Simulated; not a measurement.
# Nb2Te2S2, r2SCAN: a self-consistent calculation at fixed positions

Program: an electronic-structure code (development build), plane waves with its own PAW datasets. The cell is a known structure type with other elements put in, at an estimated volume. It was generated, and needn't be a real material.

## Input

Lengths are in Å, energies in eV and positions fractional. Keys for the starting density, mixing and convergence are left out.

```yaml
crystal:
  lattice:
    - [0.0, 0.0, 5.187901]
    - [3.774816, 0.0, 0.0]
    - [1.887408, 6.521933, -2.59395]
  atoms:
    - { symbol: Nb, position: [0.6232, 0.8768, 0.2464] }
    - { symbol: Nb, position: [0.3768, 0.1232, 0.7536] }
    - { symbol: Te, position: [0.235, 0.5, 0.0] }
    - { symbol: Te, position: [0.765, 0.5, 0.0] }
    - { symbol: S, position: [0.212, 0.788, 0.424] }
    - { symbol: S, position: [0.788, 0.212, 0.576] }
kpoints:
  mp_grid: { grid: [4, 5, 3], shift: [0.5, 0.0, 0.0] }
magnetization:
  spin_polarized: false
scf:
  occupations: { method: fermi_dirac }
  lower_state_search: "off"
hamiltonian:
  pseudopotentials: { kind: paw }
  xc: r2scan
basis:
  ecutwfc: 500
```

## Result

- Free energy: -24929.0410 eV per cell, -4154.8402 eV per atom (its zero depends on the PAW datasets)
- Energy extrapolated to zero smearing: -24928.9569 eV per cell
- Valence electrons: 70
- k-points at the start of the run: 30
- Spin: not polarised

Electrons near each atom are the smooth valence density's integral over a sphere (radii in Å: Nb 1.40, Te 1.40, S 1.32). The spheres may overlap, only waves up to 11 Å⁻¹ are summed, and the values aren't ionic charges.

| Atom | Electrons |
|---|---|
| Nb 1 | 11.14 |
| Nb 2 | 11.14 |
| Te 3 | 14.53 |
| Te 4 | 14.53 |
| S 5 | 5.22 |
| S 6 | 5.22 |

Long-wave Fourier components of the smooth valence density, as its integral over the cell times exp(-iG·r), in electrons:

| h k l | d, Å | Re | Im |
|---|---|---|---|
| 0 0 1 | 6.522 | 19.4 | 0.00 |
| 1 0 0 | 4.821 | -9.57 | 0.00 |
| 1 0 -1 | 4.821 | -9.57 | 0.00 |
| 0 1 0 | 3.626 | -8.45 | 0.00 |
| 0 1 1 | 3.626 | -8.45 | 0.00 |
| 1 0 1 | 3.332 | 7.82 | 0.00 |
| 1 0 -2 | 3.332 | 7.82 | 0.00 |
| 0 0 2 | 3.261 | 8.98 | 0.00 |
| 1 1 0 | 3.052 | -10.1 | 0.00 |
| 1 -1 -1 | 3.052 | -10.1 | 0.00 |
| 0 1 2 | 2.850 | -29.5 | 0.00 |
| 0 1 -1 | 2.850 | -29.5 | 0.00 |
| 1 1 1 | 2.764 | -5.96 | 0.00 |
| 1 1 -1 | 2.764 | -5.97 | 0.00 |

This state isn't known to be the ground state.
